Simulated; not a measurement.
# NiMn3N, a composed functional: a self-consistent calculation at fixed positions

Program: an electronic-structure code (development build), plane waves with its own PAW datasets. The cell is strained, with displaced atoms. It was generated, and needn't be a real material.

## Input

Lengths are in Å, energies in eV and positions fractional. Keys for the starting density, mixing and convergence are left out.

```yaml
crystal:
  lattice:
    - [3.852825, -0.01116, -0.013835]
    - [-0.01116, 3.851339, -0.048267]
    - [-0.013835, -0.048267, 3.857694]
  atoms:
    - { symbol: Ni, position: [0.025238, 0.004594, 0.995666], spin: 2.0 }
    - { symbol: Mn, position: [0.010473, 0.494573, 0.511957], spin: 4.5 }
    - { symbol: Mn, position: [0.493302, 0.990131, 0.502898], spin: 4.5 }
    - { symbol: Mn, position: [0.521503, 0.516968, 0.975481], spin: 4.5 }
    - { symbol: "N", position: [0.484197, 0.503485, 0.51375] }
kpoints:
  mp_grid: { grid: [3, 3, 3], shift: [0, 0, 0] }
magnetization:
  spin_polarized: true
scf:
  occupations: { method: gaussian, width: 0.2832 }
hamiltonian:
  pseudopotentials: { kind: paw }
  xc:
    exchange: pbe
    correlation: pbe
    exx: { coeff: 0.117, omega: 0.203 }
basis:
  ecutwfc: 420
```

## Result

The hybrid ran on the mesh above. Its free energy and density were then corrected to a 5×5×5 mesh, by adding the change that a PBE run showed between the two meshes.

- Free energy: -17918.1328 eV per cell, -3583.6266 eV per atom (its zero depends on the PAW datasets)
- Valence electrons: 68
- k-points at the start of the run: 14
- Spin: collinear
- Total spin moment of the cell: about 3.8 μB

Electrons near each atom are the smooth valence density's integral over a sphere (radii in Å: Ni 1.38, Mn 1.40, N 1.02). The spheres may overlap, only waves up to 11 Å⁻¹ are summed, and the values aren't ionic charges. The spin moments are the program's own, from other spheres that don't overlap.

| Atom | Electrons | Spin moment, μB |
|---|---|---|
| Ni 1 | 17.67 | 0.37 |
| Mn 2 | 15.04 | 2.92 |
| Mn 3 | 15.00 | 2.99 |
| Mn 4 | 15.08 | -2.78 |
| N 5 | 5.37 | -0.02 |

Long-wave Fourier components of the smooth valence density, as the integral over the cell of the density times exp(-iG·r), in electrons:

| h k l | d, Å | Re | Im |
|---|---|---|---|
| 0 0 1 | 3.857 | -0.70 | 3.70 |
| 1 0 0 | 3.853 | -0.64 | -2.48 |
| 0 1 0 | 3.850 | -0.51 | 1.24 |
| 0 1 -1 | 2.760 | 6.67 | 2.30 |
| 1 0 -1 | 2.736 | 6.48 | 1.50 |
| 1 -1 0 | 2.732 | 6.26 | -0.39 |
| 1 0 1 | 2.716 | 6.32 | -0.24 |
| 1 1 0 | 2.715 | 5.87 | -5.20 |
| 0 1 1 | 2.691 | 6.30 | -1.66 |
| 1 1 -1 | 2.244 | 33.0 | -4.70 |
| 1 -1 1 | 2.243 | 33.7 | -1.99 |
| 1 -1 -1 | 2.216 | 33.4 | -4.03 |
| 1 1 1 | 2.197 | 33.1 | -2.65 |
| 0 0 2 | 1.928 | 33.3 | 1.06 |

This state isn't known to be the ground state. The atoms' spin moments are those before the correction to the finer mesh.
